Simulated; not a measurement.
# Tl2F7NaHg, r2SCAN: a self-consistent calculation at fixed positions

Program: an electronic-structure code (development build), plane waves with its own PAW datasets. The cell is a crystal's, with a point defect. It was generated, and needn't be a real material.

## Input

Lengths are in Å, energies in eV and positions fractional. Keys for the starting density, mixing and convergence are left out.

```yaml
crystal:
  lattice:
    - [-0.156388, 4.551953, 4.567535]
    - [4.10813, -0.061274, 4.472421]
    - [4.105159, 4.453867, -0.058303]
  atoms:
    - { symbol: Tl, position: [0.240765, 0.250805, 0.250803] }
    - { symbol: Tl, position: [0.760027, 0.758052, 0.734301] }
    - { symbol: F, position: [0.781714, 0.226781, 0.235666] }
    - { symbol: F, position: [0.230897, 0.758008, 0.234371] }
    - { symbol: F, position: [0.231086, 0.769832, 0.765227] }
    - { symbol: F, position: [0.75968, 0.235641, 0.761936] }
    - { symbol: F, position: [0.232992, 0.227683, 0.775757] }
    - { symbol: F, position: [0.766141, 0.76316, 0.229474] }
    - { symbol: Na, position: [0.507837, 0.491597, 0.494117] }
    - { symbol: F, position: [0.0105, 0.99252, 0.999434] }
    - { symbol: Hg, position: [0.283593, 0.966368, 0.946469] }
kpoints:
  mp_grid: { grid: [4, 4, 4], shift: [0.0, 0.0, 0.0] }
magnetization:
  spin_polarized: false
scf:
  occupations: { method: tetrahedron }
  lower_state_search: "off"
hamiltonian:
  pseudopotentials: { kind: paw }
  xc: r2scan
basis:
  ecutwfc: 500
```

## Result

- Free energy: -43878.8233 eV per cell, -3988.9839 eV per atom (its zero depends on the PAW datasets)
- Valence electrons: 104
- k-points at the start of the run: 36
- Spin: not polarised

Electrons near each atom are the smooth valence density's integral over a sphere (radii in Å: Tl 1.40, F 0.96, Na 1.40, Hg 1.40). The spheres may overlap, only waves up to 11 Å⁻¹ are summed, and the values aren't ionic charges.

| Atom | Electrons |
|---|---|
| Tl 1 | 11.10 |
| Tl 2 | 11.11 |
| F 3 | 6.67 |
| F 4 | 7.12 |
| F 5 | 6.75 |
| F 6 | 6.63 |
| F 7 | 7.74 |
| F 8 | 6.62 |
| Na 9 | 8.39 |
| F 10 | 7.20 |
| Hg 11 | 23.51 |

Long-wave Fourier components of the smooth valence density, as its integral over the cell times exp(-iG·r), in electrons:

| h k l | d, Å | Re | Im |
|---|---|---|---|
| 1 0 0 | 5.233 | 0.82 | -15.7 |
| 0 1 0 | 5.083 | 19.2 | 3.34 |
| 0 0 1 | 5.078 | 17.3 | 4.91 |
| 1 1 1 | 4.983 | 6.44 | -15.1 |
| 1 1 0 | 4.547 | 8.34 | -15.4 |
| 1 0 1 | 4.531 | 9.96 | -18.1 |
| 0 1 1 | 4.181 | 21.0 | 8.98 |
| 2 1 1 | 3.221 | 3.41 | -3.74 |
| 0 1 -1 | 3.198 | 29.2 | -2.77 |
| 1 0 -1 | 3.133 | 9.27 | -12.0 |
| 1 -1 0 | 3.130 | 10.5 | -12.3 |
| 1 2 1 | 3.025 | 21.6 | -9.28 |
| 1 1 2 | 3.018 | 22.7 | -8.73 |
| 2 1 0 | 2.762 | -14.4 | 2.25 |

This state isn't known to be the ground state.
